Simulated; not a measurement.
# Si2Ag2Sr, a composed functional: a self-consistent calculation at fixed positions

Program: an electronic-structure code (development build), plane waves with its own PAW datasets. The cell is a slab in vacuum. It was generated, and needn't be a real material.

## Input

Lengths are in Å, energies in eV and positions fractional. Keys for the starting density, mixing and convergence are left out.

```yaml
crystal:
  lattice:
    - [4.408194, 0.0, 0.0]
    - [2.018292, -5.565996, 0.0]
    - [0.0, 0.0, 11.852727]
  atoms:
    - { symbol: Si, position: [0.316197, 0.504155, 0.296174] }
    - { symbol: Si, position: [0.6323, 0.81667, 0.035081] }
    - { symbol: Ag, position: [0.724102, 0.708517, 0.259647] }
    - { symbol: Ag, position: [0.271097, 0.550966, 0.087454] }
    - { symbol: Sr, position: [0.922788, 0.153934, 0.168647] }
kpoints:
  mp_grid: { grid: [4, 3, 1], shift: [0.0, 0.0, 0.0] }
magnetization:
  spin_polarized: false
scf:
  occupations: { method: fermi_dirac }
  lower_state_search: "off"
hamiltonian:
  pseudopotentials: { kind: paw }
  xc: { exchange: r2scan, correlation: pbe }
basis:
  ecutwfc: 500
```

## Result

- Free energy: -20036.5081 eV per cell, -4007.3016 eV per atom (its zero depends on the PAW datasets)
- Energy extrapolated to zero smearing: -20036.4409 eV per cell
- Valence electrons: 56
- k-points at the start of the run: 7
- Spin: not polarised

Electrons near each atom are the smooth valence density's integral over a sphere (radii in Å: Si 1.40, Ag 1.40, Sr 1.40). The spheres may overlap, only waves up to 11 Å⁻¹ are summed, and the values aren't ionic charges.

| Atom | Electrons |
|---|---|
| Si 1 | 3.14 |
| Si 2 | 2.91 |
| Ag 3 | 18.12 |
| Ag 4 | 18.09 |
| Sr 5 | 8.01 |

Long-wave Fourier components of the smooth valence density, as its integral over the cell times exp(-iG·r), in electrons:

| h k l | d, Å | Re | Im |
|---|---|---|---|
| 0 0 1 | 11.853 | 21.7 | -40.5 |
| 0 0 2 | 5.926 | -13.0 | -19.3 |
| 0 1 0 | 5.566 | -17.6 | 17.9 |
| 0 1 1 | 5.038 | 4.62 | 13.7 |
| 0 1 -1 | 5.038 | -22.9 | -8.13 |
| 1 0 0 | 4.144 | -1.24 | 2.47 |
| 0 1 2 | 4.057 | -3.19 | -0.22 |
| 0 1 -2 | 4.057 | -0.84 | -15.7 |
| 1 1 0 | 4.051 | -2.73 | 5.72 |
| 0 0 3 | 3.951 | -1.83 | 0.10 |
| 1 0 1 | 3.912 | 7.96 | -10.3 |
| 1 0 -1 | 3.912 | -7.99 | -10.1 |
| 1 1 1 | 3.833 | 6.92 | 14.4 |
| 1 1 -1 | 3.833 | 6.86 | 4.16 |

This state isn't known to be the ground state.
